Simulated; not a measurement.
# Yb2Ni2Al4Ge3Cs3I9, PBE: a self-consistent calculation at fixed positions

Program: an electronic-structure code (development build), plane waves with its own PAW datasets. The cell is a stack of two films. It was generated, and needn't be a real material.

## Input

Lengths are in Å, energies in eV and positions fractional. Keys for the starting density, mixing and convergence are left out.

```yaml
crystal:
  lattice:
    - [6.563567, 0.11172, -0.070562]
    - [-0.098834, -5.725428, 0.042708]
    - [-0.247997, -0.169672, 22.697177]
  atoms:
    - { symbol: Yb, position: [0.875888, 0.266647, 0.094037] }
    - { symbol: Yb, position: [0.381519, 0.029971, 0.0713] }
    - { symbol: Ni, position: [0.889186, 0.784364, 0.046196] }
    - { symbol: Ni, position: [0.390374, 0.54267, 0.121172] }
    - { symbol: Al, position: [0.073754, 0.750903, 0.142402] }
    - { symbol: Al, position: [0.568793, 0.561524, 0.025405] }
    - { symbol: Al, position: [0.20629, 0.573779, 0.024795] }
    - { symbol: Al, position: [0.710612, 0.760365, 0.142743] }
    - { symbol: Ge, position: [0.356889, 0.548823, 0.246551] }
    - { symbol: Ge, position: [0.350667, 0.556169, 0.51935] }
    - { symbol: Ge, position: [0.349136, 0.557881, 0.785042] }
    - { symbol: Cs, position: [0.858955, 0.043781, 0.388398] }
    - { symbol: Cs, position: [0.868067, 0.037222, 0.654561] }
    - { symbol: Cs, position: [0.851192, 0.048973, 0.915794] }
    - { symbol: I, position: [0.356816, 0.046224, 0.251651] }
    - { symbol: I, position: [0.35885, 0.034523, 0.520271] }
    - { symbol: I, position: [0.369776, 0.029117, 0.787443] }
    - { symbol: I, position: [0.84884, 0.52981, 0.250455] }
    - { symbol: I, position: [0.845715, 0.525704, 0.520889] }
    - { symbol: I, position: [0.851449, 0.548137, 0.785219] }
    - { symbol: I, position: [0.353427, 0.546508, 0.388915] }
    - { symbol: I, position: [0.34708, 0.540427, 0.652172] }
    - { symbol: I, position: [0.361089, 0.570228, 0.917846] }
kpoints:
  mp_grid: { grid: [3, 3, 1], shift: [0.5, 0.5, 0.5] }
magnetization:
  spin_polarized: false
scf:
  occupations: { method: fermi_dirac }
  lower_state_search: "off"
hamiltonian:
  pseudopotentials: { kind: paw }
  xc: pbe
basis:
  ecutwfc: 420
```

## Result

- Free energy: -138941.7116 eV per cell, -6040.9440 eV per atom (its zero depends on the PAW datasets)
- Energy extrapolated to zero smearing: -138941.4718 eV per cell
- Valence electrons: 318
- k-points at the start of the run: 5
- Spin: not polarised

Electrons near each atom are the smooth valence density's integral over a sphere (radii in Å: Yb 1.40, Ni 1.38, Al 1.40, Ge 1.40, Cs 1.40, I 1.40). The spheres may overlap, only waves up to 11 Å⁻¹ are summed, and the values aren't ionic charges.

| Atom | Electrons |
|---|---|
| Yb 1 | 22.00 |
| Yb 2 | 22.02 |
| Ni 3 | 17.57 |
| Ni 4 | 17.58 |
| Al 5 | 2.14 |
| Al 6 | 2.22 |
| Al 7 | 2.24 |
| Al 8 | 2.15 |
| Ge 9 | 12.47 |
| Ge 10 | 12.43 |
| Ge 11 | 12.47 |
| Cs 12 | 6.67 |
| Cs 13 | 6.67 |
| Cs 14 | 6.68 |
| I 15 | 15.08 |
| I 16 | 15.12 |
| I 17 | 15.12 |
| I 18 | 15.06 |
| I 19 | 15.07 |
| I 20 | 15.07 |
| I 21 | 15.08 |
| I 22 | 15.08 |
| I 23 | 15.14 |

Long-wave Fourier components of the smooth valence density, as its integral over the cell times exp(-iG·r), in electrons:

| h k l | d, Å | Re | Im |
|---|---|---|---|
| 0 0 1 | 22.691 | 32.2 | -24.4 |
| 0 0 2 | 11.346 | 8.00 | -43.1 |
| 0 0 3 | 7.564 | -34.5 | -39.0 |
| 1 0 0 | 6.559 | -40.5 | -47.3 |
| 1 0 -1 | 6.338 | 4.97 | 13.8 |
| 1 0 1 | 6.266 | 11.8 | 11.9 |
| 1 0 -2 | 5.732 | 4.92 | 14.1 |
| 0 1 0 | 5.723 | -54.7 | 21.8 |
| 0 0 4 | 5.673 | 27.1 | -66.5 |
| 1 0 2 | 5.627 | 14.8 | 6.07 |
| 0 1 1 | 5.568 | 9.89 | -2.08 |
| 0 1 -1 | 5.530 | 27.4 | 2.58 |
| 0 1 2 | 5.139 | 8.58 | -4.27 |
| 0 1 -2 | 5.080 | 29.1 | 7.60 |

This state isn't known to be the ground state.
